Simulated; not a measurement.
# SnNiS4Cu2, r2SCAN: a self-consistent calculation at fixed positions

Program: an electronic-structure code (development build), plane waves with its own PAW datasets. The cell is a known structure type with other elements put in, then strained and with its atoms displaced. It was generated, and needn't be a real material.

## Input

Lengths are in Å, energies in eV and positions fractional. Keys for the starting density, mixing and convergence are left out.

```yaml
crystal:
  lattice:
    - [0.049939, 5.477428, -0.026755]
    - [5.490877, 0.049939, -0.005213]
    - [2.77562, 2.790433, -5.470069]
  atoms:
    - { symbol: Sn, position: [0.538767, 0.499865, 0.007651] }
    - { symbol: Ni, position: [0.02226, 0.966555, 0.981727] }
    - { symbol: S, position: [0.351518, 0.399343, 0.72757] }
    - { symbol: S, position: [0.63477, 0.135188, 0.26913] }
    - { symbol: S, position: [0.867148, 0.924636, 0.736924] }
    - { symbol: S, position: [0.170488, 0.698735, 0.254745] }
    - { symbol: Cu, position: [0.739551, 0.342616, 0.475093] }
    - { symbol: Cu, position: [0.284397, 0.771947, 0.479905] }
kpoints:
  mp_grid: { grid: [4, 4, 4], shift: [0.5, 0.5, 0.5] }
magnetization:
  spin_polarized: false
scf:
  occupations: { method: fermi_dirac }
  lower_state_search: "off"
hamiltonian:
  pseudopotentials: { kind: paw }
  xc: r2scan
basis:
  ecutwfc: 500
```

## Result

- Free energy: -28771.3126 eV per cell, -3596.4141 eV per atom (its zero depends on the PAW datasets)
- Energy extrapolated to zero smearing: -28771.2038 eV per cell
- Valence electrons: 94
- k-points at the start of the run: 32
- Spin: not polarised

Electrons near each atom are the smooth valence density's integral over a sphere (radii in Å: Sn 1.40, Ni 1.38, S 1.32, Cu 1.40). The spheres may overlap, only waves up to 11 Å⁻¹ are summed, and the values aren't ionic charges.

| Atom | Electrons |
|---|---|
| Sn 1 | 12.29 |
| Ni 2 | 17.46 |
| S 3 | 5.40 |
| S 4 | 5.47 |
| S 5 | 5.38 |
| S 6 | 5.55 |
| Cu 7 | 18.51 |
| Cu 8 | 19.00 |

Long-wave Fourier components of the smooth valence density, as the integral over the cell of the density times exp(-iG·r), in electrons:

| h k l | d, Å | Re | Im |
|---|---|---|---|
| 0 0 1 | 5.454 | -8.42 | -3.55 |
| 1 0 1 | 4.914 | 10.9 | 4.16 |
| 0 1 1 | 4.907 | 12.4 | 3.49 |
| 0 1 0 | 4.901 | -0.36 | 6.23 |
| 1 0 0 | 4.875 | 0.01 | -0.10 |
| 1 1 1 | 3.913 | -7.66 | 5.89 |
| 1 -1 0 | 3.842 | -5.62 | -14.1 |
| 1 1 2 | 3.192 | 48.2 | -13.6 |
| 1 1 0 | 3.167 | 52.1 | -2.98 |
| 1 -1 1 | 3.150 | 44.2 | 16.6 |
| 1 -1 -1 | 3.133 | 50.3 | -14.8 |
| 1 0 2 | 3.043 | 0.68 | 3.25 |
| 0 1 2 | 3.034 | -2.43 | 7.31 |
| 0 1 -1 | 3.029 | 10.7 | -1.47 |

This state isn't known to be the ground state. Spin polarisation was switched off, and a magnetic state may lie much lower.
